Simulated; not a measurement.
# Fe4P4, PBE: a self-consistent calculation at fixed positions

Program: an electronic-structure code (development build), plane waves with its own PAW datasets. The cell matches entry 9008932 of the Crystallography Open Database, at 0.987 times its volume per atom.

## Input

Lengths are in Å, energies in eV and positions fractional. Keys for the starting density, mixing and convergence are left out.

```yaml
crystal:
  lattice:
    - [5.768543, 0.0, 0.0]
    - [0.0, 5.165102, 0.0]
    - [0.0, 0.0, 3.079942]
  atoms:
    - { symbol: Fe, position: [0.2, 0.005, 0.25] }
    - { symbol: Fe, position: [0.8, 0.995, 0.75] }
    - { symbol: Fe, position: [0.7, 0.495, 0.75] }
    - { symbol: Fe, position: [0.3, 0.505, 0.25] }
    - { symbol: P, position: [0.57, 0.19, 0.25] }
    - { symbol: P, position: [0.43, 0.81, 0.75] }
    - { symbol: P, position: [0.07, 0.31, 0.75] }
    - { symbol: P, position: [0.93, 0.69, 0.25] }
kpoints:
  mp_grid: { grid: [3, 4, 6], shift: [0.5, 0.0, 0.5] }
magnetization:
  spin_polarized: false
scf:
  occupations: { method: fermi_dirac }
  lower_state_search: "off"
hamiltonian:
  pseudopotentials: { kind: paw }
  xc: pbe
basis:
  ecutwfc: 420
```

## Result

- Free energy: -20949.5878 eV per cell, -2618.6985 eV per atom (its zero depends on the PAW datasets)
- Energy extrapolated to zero smearing: -20949.4694 eV per cell
- Valence electrons: 84
- k-points at the start of the run: 18
- Spin: not polarised

Electrons near each atom are the smooth valence density's integral over a sphere (radii in Å: Fe 1.40, P 1.39). The spheres may overlap, only waves up to 11 Å⁻¹ are summed, and the values aren't ionic charges.

| Atom | Electrons |
|---|---|
| Fe 1 | 16.56 |
| Fe 2 | 16.56 |
| Fe 3 | 16.56 |
| Fe 4 | 16.56 |
| P 5 | 5.19 |
| P 6 | 5.19 |
| P 7 | 5.19 |
| P 8 | 5.19 |

Long-wave Fourier components of the smooth valence density, as its integral over the cell times exp(-iG·r), in electrons:

| h k l | d, Å | Re | Im |
|---|---|---|---|
| 1 1 0 | 3.848 | 12.4 | 0.00 |
| 1 -1 0 | 3.848 | 12.4 | 0.00 |
| 2 0 0 | 2.884 | -32.3 | 0.00 |
| 1 0 1 | 2.717 | -38.8 | 0.00 |
| 1 0 -1 | 2.717 | 38.8 | 0.00 |
| 0 2 0 | 2.583 | 38.2 | 0.00 |
| 2 1 0 | 2.518 | -3.79 | 0.00 |
| 2 -1 0 | 2.518 | 3.79 | 0.00 |
| 1 1 1 | 2.405 | 2.72 | 0.00 |
| 1 1 -1 | 2.405 | -2.72 | 0.00 |
| 1 -1 1 | 2.405 | -2.72 | 0.00 |
| 1 -1 -1 | 2.405 | 2.72 | 0.00 |
| 1 2 0 | 2.357 | -1.29 | 0.00 |
| 1 -2 0 | 2.357 | 1.29 | 0.00 |

This state isn't known to be the ground state.
